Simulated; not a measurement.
# Sn4Ni4Cu8, a composed functional: a self-consistent calculation at fixed positions

Program: an electronic-structure code (development build), plane waves with its own PAW datasets. The cell is a slab in vacuum. It was generated, and needn't be a real material.

## Input

Lengths are in Å, energies in eV and positions fractional. Keys for the starting density, mixing and convergence are left out.

```yaml
crystal:
  lattice:
    - [4.259066, 0.0, 0.0]
    - [2.066559, 3.560217, 0.0]
    - [0.0, 0.0, 29.77035581]
  atoms:
    - { symbol: Sn, position: [0.351019, 0.27764, 0.36682655] }
    - { symbol: Sn, position: [0.786347, 0.479856, 0.49018269] }
    - { symbol: Sn, position: [0.023829, 0.905052, 0.59971476] }
    - { symbol: Sn, position: [0.440997, 0.090201, 0.71448108] }
    - { symbol: Ni, position: [0.645996, 0.608206, 0.31101982] }
    - { symbol: Ni, position: [0.003666, 0.924965, 0.41645135] }
    - { symbol: Ni, position: [0.336657, 0.191827, 0.54522419] }
    - { symbol: Ni, position: [0.758222, 0.533855, 0.65749573] }
    - { symbol: Cu, position: [0.270042, 0.294991, 0.28551893] }
    - { symbol: Cu, position: [0.662375, 0.609831, 0.39726704] }
    - { symbol: Cu, position: [0.015138, 0.897814, 0.50557923] }
    - { symbol: Cu, position: [0.379828, 0.211031, 0.63294323] }
    - { symbol: Cu, position: [0.077268, 0.975407, 0.34180058] }
    - { symbol: Cu, position: [0.360183, 0.266166, 0.4532801] }
    - { symbol: Cu, position: [0.730817, 0.549428, 0.58036176] }
    - { symbol: Cu, position: [0.116009, 0.818268, 0.67429531] }
kpoints:
  mp_grid: { grid: [5, 5, 1], shift: [0.5, 0.0, 0.0] }
magnetization:
  spin_polarized: false
scf:
  occupations: { method: fermi_dirac }
  lower_state_search: "off"
hamiltonian:
  pseudopotentials: { kind: paw }
  xc: { exchange: r2scan, correlation: pbesol }
efield:
  axis: 3
  dipole_correction: true
basis:
  ecutwfc: 500
```

## Result

- Free energy: -100670.1408 eV per cell, -6291.8838 eV per atom (its zero depends on the PAW datasets)
- Energy extrapolated to zero smearing: -100670.0382 eV per cell
- Valence electrons: 280
- k-points at the start of the run: 13
- Spin: not polarised

Electrons near each atom are the smooth valence density's integral over a sphere (radii in Å: Sn 1.40, Ni 1.38, Cu 1.40). The spheres may overlap, only waves up to 11 Å⁻¹ are summed, and the values aren't ionic charges.

| Atom | Electrons |
|---|---|
| Sn 1 | 12.73 |
| Sn 2 | 12.75 |
| Sn 3 | 12.74 |
| Sn 4 | 12.28 |
| Ni 5 | 17.65 |
| Ni 6 | 17.86 |
| Ni 7 | 17.70 |
| Ni 8 | 17.93 |
| Cu 9 | 18.43 |
| Cu 10 | 18.91 |
| Cu 11 | 19.09 |
| Cu 12 | 19.02 |
| Cu 13 | 19.12 |
| Cu 14 | 18.77 |
| Cu 15 | 19.07 |
| Cu 16 | 19.10 |

Long-wave Fourier components of the smooth valence density, as its integral over the cell times exp(-iG·r), in electrons:

| h k l | d, Å | Re | Im |
|---|---|---|---|
| 0 0 1 | 29.770 | -191 | -5.59 |
| 0 0 2 | 14.885 | 20.2 | 0.83 |
| 0 0 3 | 9.924 | 69.9 | 6.59 |
| 0 0 4 | 7.443 | -37.6 | -1.90 |
| 0 0 5 | 5.954 | -22.4 | -11.6 |
| 0 0 6 | 4.962 | 27.3 | 13.1 |
| 0 0 7 | 4.253 | 4.61 | 5.84 |
| 0 0 8 | 3.721 | -16.5 | -24.2 |
| 1 0 0 | 3.683 | 3.77 | -18.5 |
| 1 0 1 | 3.656 | -15.2 | 5.97 |
| 1 0 -1 | 3.656 | -3.25 | 5.99 |
| 1 1 0 | 3.627 | -14.7 | -12.5 |
| 1 1 1 | 3.600 | -4.03 | 1.52 |
| 1 1 -1 | 3.600 | 12.1 | 11.0 |

This state isn't known to be the ground state.
